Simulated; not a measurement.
# IS, a composed functional: a self-consistent calculation at fixed positions

Program: an electronic-structure code (development build), plane waves with its own PAW datasets. The cell is a known structure type with other elements put in, then strained and with its atoms displaced. It was generated, and needn't be a real material.

## Input

Lengths are in Å, energies in eV and positions fractional. Keys for the starting density, mixing and convergence are left out.

```yaml
crystal:
  lattice:
    - [3.802931, -0.007457, -0.028064]
    - [-0.007457, 3.752615, 0.099341]
    - [-0.028064, 0.099341, 3.814323]
  atoms:
    - { symbol: I, position: [0.036784, 0.986818, 0.005058] }
    - { symbol: S, position: [0.501631, 0.478304, 0.514133] }
kpoints:
  mp_grid: { grid: [5, 5, 5], shift: [0.5, 0.0, 0.5] }
magnetization:
  spin_polarized: false
scf:
  occupations: { method: methfessel_paxton, width: 0.1153 }
  lower_state_search: "off"
hamiltonian:
  pseudopotentials: { kind: paw }
  xc:
    exchange: { pbe: { weight: 1.0, kappa: 0.665, mu: 0.2401 } }
    correlation: pbe
basis:
  ecutwfc: 420
```

## Result

- Free energy: -8429.8688 eV per cell, -4214.9344 eV per atom (its zero depends on the PAW datasets)
- Energy extrapolated to zero smearing: -8429.8681 eV per cell
- Valence electrons: 23
- k-points at the start of the run: 63
- Spin: not polarised

Electrons near each atom are the smooth valence density's integral over a sphere (radii in Å: I 1.40, S 1.32). The spheres may overlap, only waves up to 11 Å⁻¹ are summed, and the values aren't ionic charges.

| Atom | Electrons |
|---|---|
| I 1 | 14.82 |
| S 2 | 4.86 |

Long-wave Fourier components of the smooth valence density, as its integral over the cell times exp(-iG·r), in electrons:

| h k l | d, Å | Re | Im |
|---|---|---|---|
| 0 0 1 | 3.810 | 8.41 | -0.07 |
| 1 0 0 | 3.803 | 8.08 | -2.69 |
| 0 1 0 | 3.749 | 8.34 | 0.51 |
| 0 1 1 | 2.745 | 11.3 | 0.57 |
| 1 0 -1 | 2.711 | 11.0 | -1.65 |
| 1 -1 0 | 2.674 | 10.5 | -3.07 |
| 1 0 1 | 2.672 | 10.7 | -2.54 |
| 1 1 0 | 2.665 | 10.9 | -1.08 |
| 0 1 -1 | 2.605 | 10.6 | 1.43 |
| 1 -1 -1 | 2.240 | 5.97 | -2.01 |
| 1 1 1 | 2.212 | 6.09 | -1.36 |
| 1 1 -1 | 2.157 | 6.06 | -1.06 |
| 1 -1 1 | 2.141 | 5.66 | -2.16 |
| 0 0 2 | 1.905 | 6.62 | -0.49 |

This state isn't known to be the ground state.
